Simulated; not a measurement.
# Tb8P8, r2SCAN: a self-consistent calculation at fixed positions

Program: an electronic-structure code (development build), plane waves with its own PAW datasets. The cell is a slab in vacuum. It was generated, and needn't be a real material.

## Input

Lengths are in Å, energies in eV and positions fractional. Keys for the starting density, mixing and convergence are left out.

```yaml
crystal:
  lattice:
    - [4.03022, 0.0, 0.0]
    - [0.052322, 3.853496, 0.0]
    - [0.0, 0.0, 37.03658483]
  atoms:
    - { symbol: Tb, position: [0.256587, 0.733905, 0.2295028] }
    - { symbol: Tb, position: [0.754119, 0.230059, 0.3070962] }
    - { symbol: Tb, position: [0.248546, 0.691598, 0.38493431] }
    - { symbol: Tb, position: [0.742339, 0.1656, 0.45946013] }
    - { symbol: Tb, position: [0.246475, 0.650067, 0.53950267] }
    - { symbol: Tb, position: [0.743866, 0.126768, 0.61522952] }
    - { symbol: Tb, position: [0.232513, 0.60651, 0.69228333] }
    - { symbol: Tb, position: [0.771353, 0.087854, 0.7702443] }
    - { symbol: P, position: [0.742804, 0.241536, 0.23024308] }
    - { symbol: P, position: [0.249292, 0.712075, 0.3075119] }
    - { symbol: P, position: [0.754147, 0.200009, 0.38415308] }
    - { symbol: P, position: [0.259081, 0.663212, 0.4615202] }
    - { symbol: P, position: [0.73918, 0.143155, 0.54053475] }
    - { symbol: P, position: [0.250636, 0.625547, 0.61630255] }
    - { symbol: P, position: [0.752256, 0.102732, 0.69260687] }
    - { symbol: P, position: [0.244145, 0.580138, 0.7704972] }
kpoints:
  mp_grid: { grid: [5, 5, 1], shift: [0.5, 0.0, 0.0] }
magnetization:
  spin_polarized: false
scf:
  occupations: { method: fermi_dirac, width: 0.0125 }
hamiltonian:
  pseudopotentials: { kind: paw }
  xc: r2scan
efield:
  axis: 3
  dipole_correction: true
basis:
  ecutwfc: 500
```

## Result

- Free energy: -85708.8480 eV per cell, -5356.8030 eV per atom (its zero depends on the PAW datasets)
- Energy extrapolated to zero smearing: -85708.8479 eV per cell
- Valence electrons: 192
- k-points at the start of the run: 13
- Spin: not polarised

Electrons near each atom are the smooth valence density's integral over a sphere (radii in Å: Tb 1.40, P 1.39). The spheres may overlap, only waves up to 11 Å⁻¹ are summed, and the values aren't ionic charges.

| Atom | Electrons |
|---|---|
| Tb 1 | 16.77 |
| Tb 2 | 16.81 |
| Tb 3 | 16.81 |
| Tb 4 | 16.80 |
| Tb 5 | 16.80 |
| Tb 6 | 16.82 |
| Tb 7 | 16.81 |
| Tb 8 | 16.77 |
| P 9 | 4.62 |
| P 10 | 4.69 |
| P 11 | 4.71 |
| P 12 | 4.70 |
| P 13 | 4.69 |
| P 14 | 4.71 |
| P 15 | 4.69 |
| P 16 | 4.61 |

Long-wave Fourier components of the smooth valence density, as its integral over the cell times exp(-iG·r), in electrons:

| h k l | d, Å | Re | Im |
|---|---|---|---|
| 0 0 1 | 37.037 | -92.8 | -0.05 |
| 0 0 2 | 18.518 | -34.0 | -0.02 |
| 0 0 3 | 12.345 | 16.0 | 0.00 |
| 0 0 4 | 9.259 | 25.4 | 0.29 |
| 0 0 5 | 7.407 | 8.44 | -0.51 |
| 0 0 6 | 6.173 | -18.7 | 0.25 |
| 0 0 7 | 5.291 | -14.3 | 0.34 |
| 0 0 8 | 4.630 | 0.75 | -0.77 |
| 0 0 9 | 4.115 | 23.5 | 0.64 |
| 1 0 0 | 4.030 | 2.13 | -0.06 |
| 1 0 1 | 4.006 | -9.39 | 3.58 |
| 1 0 -1 | 4.006 | 10.3 | -3.50 |
| 1 0 2 | 3.938 | -11.9 | -0.03 |
| 1 0 -2 | 3.938 | 5.12 | -0.37 |

This state isn't known to be the ground state.
